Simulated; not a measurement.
# O4W8, r2SCAN +U: a self-consistent calculation at fixed positions

Program: an electronic-structure code (development build), plane waves with its own PAW datasets. The cell is disordered. It was generated, and needn't be a real material.

## Input

Lengths are in Å, energies in eV and positions fractional. Keys for the starting density, mixing and convergence are left out.

```yaml
crystal:
  lattice:
    - [5.052493, -0.385899, -0.562918]
    - [-1.126102, 6.448925, -0.822304]
    - [-0.31095, 0.032487, 4.987844]
  atoms:
    - { symbol: O, position: [0.656848, 0.97376, 0.377986] }
    - { symbol: O, position: [0.274012, 0.353907, 0.995652] }
    - { symbol: O, position: [0.650798, 0.853071, 0.899682] }
    - { symbol: O, position: [0.738639, 0.858703, 0.617686] }
    - { symbol: W, position: [0.464852, 0.669307, 0.170013] }
    - { symbol: W, position: [0.932822, 0.11987, 0.148154] }
    - { symbol: W, position: [0.936426, 0.24652, 0.667128] }
    - { symbol: W, position: [0.916884, 0.566724, 0.391482] }
    - { symbol: W, position: [0.44297, 0.080984, 0.778803] }
    - { symbol: W, position: [0.47927, 0.223388, 0.305021] }
    - { symbol: W, position: [0.406728, 0.534959, 0.641632] }
    - { symbol: W, position: [0.045312, 0.784361, 0.897088] }
kpoints:
  mp_grid: { grid: [4, 3, 4], shift: [0.5, 0.5, 0.5] }
magnetization:
  spin_polarized: false
scf:
  occupations: { method: fermi_dirac }
  lower_state_search: "off"
hamiltonian:
  pseudopotentials: { kind: paw }
  xc: r2scan
  hubbard:
    projectors: all-electron-ortho-atomic
    sites: [{ species: W, l: d, u_eff: 3.62 }]
basis:
  ecutwfc: 500
```

## Result

- Free energy: -85397.0900 eV per cell, -7116.4242 eV per atom (its zero depends on the PAW datasets)
- Energy extrapolated to zero smearing: -85396.9821 eV per cell
- Valence electrons: 136
- k-points at the start of the run: 24
- Spin: not polarised

Electrons near each atom are the smooth valence density's integral over a sphere (radii in Å: O 0.95, W 1.40). The spheres may overlap, only waves up to 11 Å⁻¹ are summed, and the values aren't ionic charges.

| Atom | Electrons |
|---|---|
| O 1 | 5.95 |
| O 2 | 5.83 |
| O 3 | 5.96 |
| O 4 | 5.87 |
| W 5 | 12.86 |
| W 6 | 12.88 |
| W 7 | 12.84 |
| W 8 | 12.57 |
| W 9 | 12.63 |
| W 10 | 13.00 |
| W 11 | 12.64 |
| W 12 | 12.70 |

Eigenvalues of the Hubbard occupation matrices (for one spin):

- W 5 5d: 0.31 0.36 0.50 0.53 0.71
- W 6 5d: 0.27 0.35 0.51 0.65 0.69
- W 7 5d: 0.29 0.42 0.49 0.57 0.66
- W 8 5d: 0.33 0.42 0.50 0.59 0.64
- W 9 5d: 0.25 0.39 0.47 0.60 0.71
- W 10 5d: 0.32 0.44 0.49 0.61 0.62
- W 11 5d: 0.33 0.42 0.51 0.56 0.62
- W 12 5d: 0.28 0.41 0.53 0.54 0.69

Long-wave Fourier components of the smooth valence density, as its integral over the cell times exp(-iG·r), in electrons:

| h k l | d, Å | Re | Im |
|---|---|---|---|
| 0 1 0 | 6.346 | 4.39 | -3.01 |
| 0 0 1 | 4.865 | -0.23 | 2.84 |
| 1 0 0 | 4.859 | -7.81 | 6.02 |
| 1 -1 0 | 4.438 | 3.82 | 14.9 |
| 0 1 -1 | 4.183 | 14.2 | 1.14 |
| 1 0 -1 | 3.852 | -3.15 | -14.0 |
| 0 1 1 | 3.603 | 6.92 | 10.5 |
| 1 1 0 | 3.458 | -4.58 | 11.6 |
| 1 -1 -1 | 3.415 | 8.26 | 2.26 |
| 1 1 -1 | 3.183 | 9.04 | 3.65 |
| 0 2 0 | 3.173 | -8.54 | -15.7 |
| 1 -1 1 | 3.157 | 6.09 | 0.88 |
| 1 0 1 | 3.134 | 7.06 | -7.24 |
| 1 -2 0 | 3.031 | -4.69 | -3.21 |

This state isn't known to be the ground state.
